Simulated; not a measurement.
# B3Br4, a composed functional: a self-consistent calculation at fixed positions

Program: an electronic-structure code (development build), plane waves with its own PAW datasets. The cell is a crystal's, with a point defect. It was generated, and needn't be a real material.

## Input

Lengths are in Å, energies in eV and positions fractional. Keys for the starting density, mixing and convergence are left out.

```yaml
crystal:
  lattice:
    - [-2.937762, 2.856894, 5.676901]
    - [2.97266, -2.869847, 5.700827]
    - [2.904417, 2.812577, 0.005486]
  atoms:
    - { symbol: B, position: [0.122487, 0.119075, 0.456101] }
    - { symbol: B, position: [0.184096, 0.609941, 0.984846] }
    - { symbol: B, position: [0.620666, 0.662097, 0.494944] }
    - { symbol: Br, position: [0.027673, 0.007628, 0.97383] }
    - { symbol: Br, position: [0.007886, 0.509053, 0.515705] }
    - { symbol: Br, position: [0.509575, 0.923915, 0.515214] }
    - { symbol: Br, position: [0.574313, 0.4584, 0.079583] }
kpoints:
  mp_grid: { grid: [3, 3, 5], shift: [0.5, 0.5, 0.0] }
magnetization:
  spin_polarized: false
scf:
  occupations: { method: fermi_dirac }
  lower_state_search: "off"
hamiltonian:
  pseudopotentials: { kind: paw }
  xc: { exchange: { rpw86: 0.22, slater: 0.78 }, correlation: pbe }
basis:
  ecutwfc: 420
```

## Result

- Free energy: -11196.7287 eV per cell, -1599.5327 eV per atom (its zero depends on the PAW datasets)
- Energy extrapolated to zero smearing: -11196.6820 eV per cell
- Valence electrons: 37
- k-points at the start of the run: 23
- Spin: not polarised

Electrons near each atom are the smooth valence density's integral over a sphere (radii in Å: B 1.15, Br 1.40). The spheres may overlap, only waves up to 11 Å⁻¹ are summed, and the values aren't ionic charges.

| Atom | Electrons |
|---|---|
| B 1 | 2.13 |
| B 2 | 1.99 |
| B 3 | 2.63 |
| Br 4 | 5.99 |
| Br 5 | 5.91 |
| Br 6 | 6.26 |
| Br 7 | 5.92 |

Long-wave Fourier components of the smooth valence density, as its integral over the cell times exp(-iG·r), in electrons:

| h k l | d, Å | Re | Im |
|---|---|---|---|
| 0 1 0 | 6.684 | -1.91 | 3.18 |
| 1 0 0 | 6.648 | 1.57 | -0.58 |
| 1 1 0 | 5.689 | 0.57 | -6.28 |
| 1 -1 0 | 4.113 | 1.51 | -0.02 |
| 0 0 1 | 4.041 | -2.21 | -0.89 |
| 0 1 1 | 3.501 | -1.40 | -0.37 |
| 1 0 -1 | 3.491 | 0.62 | -2.55 |
| 1 2 0 | 3.452 | 0.35 | -5.82 |
| 2 1 0 | 3.437 | 1.92 | 2.57 |
| 0 1 -1 | 3.417 | 0.50 | -3.82 |
| 1 0 1 | 3.417 | 1.95 | 1.26 |
| 0 2 0 | 3.342 | 11.1 | -0.30 |
| 2 0 0 | 3.324 | 10.6 | -8.30 |
| 1 1 1 | 3.298 | 12.2 | 2.02 |

This state isn't known to be the ground state.
